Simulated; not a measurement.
# BaHSiSb, B3LYP5: a self-consistent calculation at fixed positions

Program: an electronic-structure code (development build), plane waves with its own PAW datasets. The cell is a known structure type with other elements put in, then strained and with its atoms displaced. It was generated, and needn't be a real material.

## Input

Lengths are in Å, energies in eV and positions fractional. Keys for the starting density, mixing and convergence are left out.

```yaml
crystal:
  lattice:
    - [4.550736, -0.051468, 0.083955]
    - [-2.319941, 3.920352, -0.094819]
    - [0.102863, -0.074759, 5.608594]
  atoms:
    - { symbol: Ba, position: [0.002731, 0.003337, 0.993703] }
    - { symbol: H, position: [0.659379, 0.319769, 0.865174] }
    - { symbol: Si, position: [0.344925, 0.668901, 0.464037] }
    - { symbol: Sb, position: [0.669457, 0.332028, 0.54295] }
kpoints:
  mp_grid: { grid: [3, 3, 2], shift: [0, 0, 0] }
magnetization:
  spin_polarized: false
scf:
  occupations: { method: cold, width: 0.2785 }
hamiltonian:
  pseudopotentials: { kind: paw }
  xc: b3lyp5
basis:
  ecutwfc: 420
```

## Result

The hybrid ran on the mesh above. Its free energy and density were then corrected to a 5×5×3 mesh, by adding the change that a BLYP run showed between the two meshes.

- Free energy: -13107.0502 eV per cell, -3276.7626 eV per atom (its zero depends on the PAW datasets)
- Valence electrons: 30
- k-points at the start of the run: 10
- Spin: not polarised

Electrons near each atom are the smooth valence density's integral over a sphere (radii in Å: Ba 1.40, H 0.66, Si 1.40, Sb 1.40). The spheres may overlap, only waves up to 11 Å⁻¹ are summed, and the values aren't ionic charges.

| Atom | Electrons |
|---|---|
| Ba 1 | 7.35 |
| H 2 | 0.70 |
| Si 3 | 3.23 |
| Sb 4 | 13.28 |

Long-wave Fourier components of the smooth valence density, as its integral over the cell times exp(-iG·r), in electrons:

| h k l | d, Å | Re | Im |
|---|---|---|---|
| 0 0 1 | 5.604 | -7.39 | 3.64 |
| 1 -1 0 | 3.965 | -1.89 | -8.09 |
| 0 1 0 | 3.893 | -1.57 | -8.44 |
| 1 0 0 | 3.890 | -1.72 | 8.33 |
| 1 -1 1 | 3.308 | 12.1 | 4.93 |
| 0 1 -1 | 3.237 | 5.83 | 7.35 |
| 1 0 1 | 3.223 | 5.78 | -7.63 |
| 1 -1 -1 | 3.170 | 5.86 | 7.38 |
| 1 0 -1 | 3.169 | 11.3 | -5.29 |
| 0 1 1 | 3.159 | 11.4 | 5.03 |
| 0 0 2 | 2.802 | 10.8 | -3.12 |
| 1 -1 2 | 2.338 | -3.99 | -3.26 |
| 0 1 -2 | 2.303 | 1.42 | -6.59 |
| 1 0 2 | 2.293 | 1.50 | 6.44 |

This state isn't known to be the ground state.
